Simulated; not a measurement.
# Zn2P2Ca, r2SCAN: a self-consistent calculation at fixed positions

Program: an electronic-structure code (development build), plane waves with its own PAW datasets. The cell is strained, with displaced atoms. It was generated, and needn't be a real material.

## Input

Lengths are in Å, energies in eV and positions fractional. Keys for the starting density, mixing and convergence are left out.

```yaml
crystal:
  lattice:
    - [2.024457, 3.530553, 0.022737]
    - [-2.094361, 3.570913, 0.046784]
    - [-0.040709, 0.06795, 6.850923]
  atoms:
    - { symbol: Zn, position: [0.286585, 0.394489, 0.614364] }
    - { symbol: Zn, position: [0.735302, 0.660796, 0.362547] }
    - { symbol: P, position: [0.387406, 0.287514, 0.25078] }
    - { symbol: P, position: [0.613399, 0.678079, 0.745279] }
    - { symbol: Ca, position: [0.999667, 0.980002, 0.980289] }
kpoints:
  mp_grid: { grid: [5, 5, 3], shift: [0.5, 0.0, 0.0] }
magnetization:
  spin_polarized: false
scf:
  occupations: { method: fermi_dirac, width: 0.0779 }
  lower_state_search: "off"
hamiltonian:
  pseudopotentials: { kind: paw }
  xc: r2scan
basis:
  ecutwfc: 500
```

## Result

- Free energy: -9995.0979 eV per cell, -1999.0196 eV per atom (its zero depends on the PAW datasets)
- Energy extrapolated to zero smearing: -9995.0979 eV per cell
- Valence electrons: 44
- k-points at the start of the run: 38
- Spin: not polarised

Electrons near each atom are the smooth valence density's integral over a sphere (radii in Å: Zn 1.40, P 1.39, Ca 1.40). The spheres may overlap, only waves up to 11 Å⁻¹ are summed, and the values aren't ionic charges.

| Atom | Electrons |
|---|---|
| Zn 1 | 11.29 |
| Zn 2 | 11.30 |
| P 3 | 4.60 |
| P 4 | 4.61 |
| Ca 5 | 8.46 |

Long-wave Fourier components of the smooth valence density, as its integral over the cell times exp(-iG·r), in electrons:

| h k l | d, Å | Re | Im |
|---|---|---|---|
| 0 0 1 | 6.850 | -7.05 | -0.06 |
| 0 1 0 | 3.593 | -7.50 | 2.73 |
| 1 1 0 | 3.550 | -6.57 | 3.32 |
| 1 0 0 | 3.532 | -0.38 | 0.22 |
| 0 0 2 | 3.425 | 1.06 | 1.39 |
| 0 1 1 | 3.208 | 19.1 | -0.78 |
| 1 1 1 | 3.177 | 7.55 | 2.25 |
| 0 1 -1 | 3.156 | 8.69 | 0.63 |
| 1 0 -1 | 3.140 | -1.70 | 0.71 |
| 1 0 1 | 3.139 | 17.2 | 0.76 |
| 1 1 -1 | 3.127 | 18.3 | -5.65 |
| 0 1 2 | 2.504 | -5.93 | 2.17 |
| 1 1 2 | 2.489 | 16.9 | 0.65 |
| 1 0 -2 | 2.459 | 20.4 | -4.30 |

This state isn't known to be the ground state.
